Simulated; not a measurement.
# ZrCo3B2, PBEsol: a self-consistent calculation at fixed positions

Program: an electronic-structure code (development build), plane waves with its own PAW datasets. The cell matches entry 1510632 of the Crystallography Open Database, at 0.983 times its volume per atom.

## Input

Lengths are in Å, energies in eV and positions fractional. Keys for the starting density, mixing and convergence are left out.

```yaml
crystal:
  lattice:
    - [2.417241, 4.186782, 0.0]
    - [-2.417241, 4.186782, 0.0]
    - [0.0, 0.0, 3.025154]
  atoms:
    - { symbol: Zr, position: [0.0, 0.0, 0.0] }
    - { symbol: Co, position: [0.5, 0.5, 0.5] }
    - { symbol: Co, position: [0.5, 0.0, 0.5] }
    - { symbol: Co, position: [0.0, 0.5, 0.5] }
    - { symbol: B, position: [0.3333, 0.3334, 0.0] }
    - { symbol: B, position: [0.6666, 0.6667, 0.0] }
kpoints:
  mp_grid: { grid: [4, 4, 6], shift: [0.0, 0.0, 0.5] }
magnetization:
  spin_polarized: false
scf:
  occupations: { method: fermi_dirac, width: 0.0164 }
  lower_state_search: "off"
hamiltonian:
  pseudopotentials: { kind: paw }
  xc: pbesol
basis:
  ecutwfc: 420
```

## Result

- Free energy: -19716.7550 eV per cell, -3286.1258 eV per atom (its zero depends on the PAW datasets)
- Energy extrapolated to zero smearing: -19716.7518 eV per cell
- Valence electrons: 69
- k-points at the start of the run: 21
- Spin: not polarised

Electrons near each atom are the smooth valence density's integral over a sphere (radii in Å: Zr 1.40, Co 1.39, B 1.15). The spheres may overlap, only waves up to 11 Å⁻¹ are summed, and the values aren't ionic charges.

| Atom | Electrons |
|---|---|
| Zr 1 | 10.04 |
| Co 2 | 17.60 |
| Co 3 | 17.60 |
| Co 4 | 17.60 |
| B 5 | 3.18 |
| B 6 | 3.18 |

Long-wave Fourier components of the smooth valence density, as its integral over the cell times exp(-iG·r), in electrons:

| h k l | d, Å | Re | Im |
|---|---|---|---|
| 0 1 0 | 4.187 | -8.37 | 0.00 |
| 1 0 0 | 4.187 | -8.37 | 0.00 |
| 1 1 0 | 4.187 | -8.36 | 0.00 |
| 0 0 1 | 3.025 | -29.3 | 0.00 |
| 0 1 1 | 2.452 | 14.7 | 0.00 |
| 0 1 -1 | 2.452 | 14.7 | 0.00 |
| 1 0 1 | 2.452 | 14.7 | 0.00 |
| 1 0 -1 | 2.452 | 14.7 | 0.00 |
| 1 1 1 | 2.452 | 14.7 | 0.00 |
| 1 1 -1 | 2.452 | 14.7 | 0.00 |
| 1 -1 0 | 2.417 | -4.98 | 0.00 |
| 1 2 0 | 2.417 | -4.98 | 0.00 |
| 2 1 0 | 2.417 | -4.98 | 0.00 |
| 0 2 0 | 2.093 | 32.5 | 0.00 |

This state isn't known to be the ground state.
